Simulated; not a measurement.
# AuO5H2PbTi, PBE: a self-consistent calculation at fixed positions

Program: an electronic-structure code (development build), plane waves with its own PAW datasets. The cell is a stack of two films. It was generated, and needn't be a real material.

## Input

Lengths are in Å, energies in eV and positions fractional. Keys for the starting density, mixing and convergence are left out.

```yaml
crystal:
  lattice:
    - [3.674323, 0.004732, -0.003017]
    - [-0.005535, -4.299542, 0.000513]
    - [-0.006167, -0.000896, 7.518888]
  atoms:
    - { symbol: Au, position: [0.085802, 0.595778, 0.311491] }
    - { symbol: O, position: [0.073614, 0.318071, 0.071224] }
    - { symbol: O, position: [0.558411, 0.856251, 0.194172] }
    - { symbol: H, position: [0.027902, 0.125878, 0.065541] }
    - { symbol: H, position: [0.593376, 0.036096, 0.191829] }
    - { symbol: Pb, position: [0.475505, 0.769034, 0.806748] }
    - { symbol: Ti, position: [0.990516, 0.289508, 0.545306] }
    - { symbol: O, position: [0.463856, 0.261441, 0.564881] }
    - { symbol: O, position: [0.957617, 0.302256, 0.791159] }
    - { symbol: O, position: [0.949984, 0.778676, 0.542608] }
kpoints:
  mp_grid: { grid: [5, 4, 3], shift: [0.5, 0.0, 0.0] }
magnetization:
  spin_polarized: false
scf:
  occupations: { method: fermi_dirac, width: 0.1065 }
  lower_state_search: "off"
hamiltonian:
  pseudopotentials: { kind: paw }
  xc: pbe
basis:
  ecutwfc: 420
```

## Result

- Free energy: -30418.9911 eV per cell, -3041.8991 eV per atom (its zero depends on the PAW datasets)
- Energy extrapolated to zero smearing: -30418.9192 eV per cell
- Valence electrons: 77
- k-points at the start of the run: 31
- Spin: not polarised

Electrons near each atom are the smooth valence density's integral over a sphere (radii in Å: Au 1.40, O 0.95, H 0.66, Pb 1.40, Ti 1.40). The spheres may overlap, only waves up to 11 Å⁻¹ are summed, and the values aren't ionic charges.

| Atom | Electrons |
|---|---|
| Au 1 | 18.06 |
| O 2 | 5.86 |
| O 3 | 5.95 |
| H 4 | 1.45 |
| H 5 | 1.69 |
| Pb 6 | 11.71 |
| Ti 7 | 12.46 |
| O 8 | 5.77 |
| O 9 | 5.58 |
| O 10 | 5.68 |

Long-wave Fourier components of the smooth valence density, as its integral over the cell times exp(-iG·r), in electrons:

| h k l | d, Å | Re | Im |
|---|---|---|---|
| 0 0 1 | 7.519 | -13.7 | -1.26 |
| 0 1 0 | 4.300 | -12.2 | 2.89 |
| 0 0 2 | 3.759 | -6.85 | -0.91 |
| 0 1 1 | 3.733 | 13.3 | 9.94 |
| 0 1 -1 | 3.732 | -2.32 | -3.28 |
| 1 0 0 | 3.674 | 15.5 | -6.25 |
| 1 0 -1 | 3.303 | -5.51 | 9.15 |
| 1 0 1 | 3.299 | -15.7 | -8.72 |
| 0 1 2 | 2.830 | -9.96 | -23.2 |
| 0 1 -2 | 2.830 | 15.4 | -9.52 |
| 1 -1 0 | 2.797 | -15.2 | 17.0 |
| 1 1 0 | 2.790 | -14.4 | -4.54 |
| 1 0 -2 | 2.630 | 3.16 | 0.87 |
| 1 0 2 | 2.626 | 10.5 | 2.70 |

This state isn't known to be the ground state.
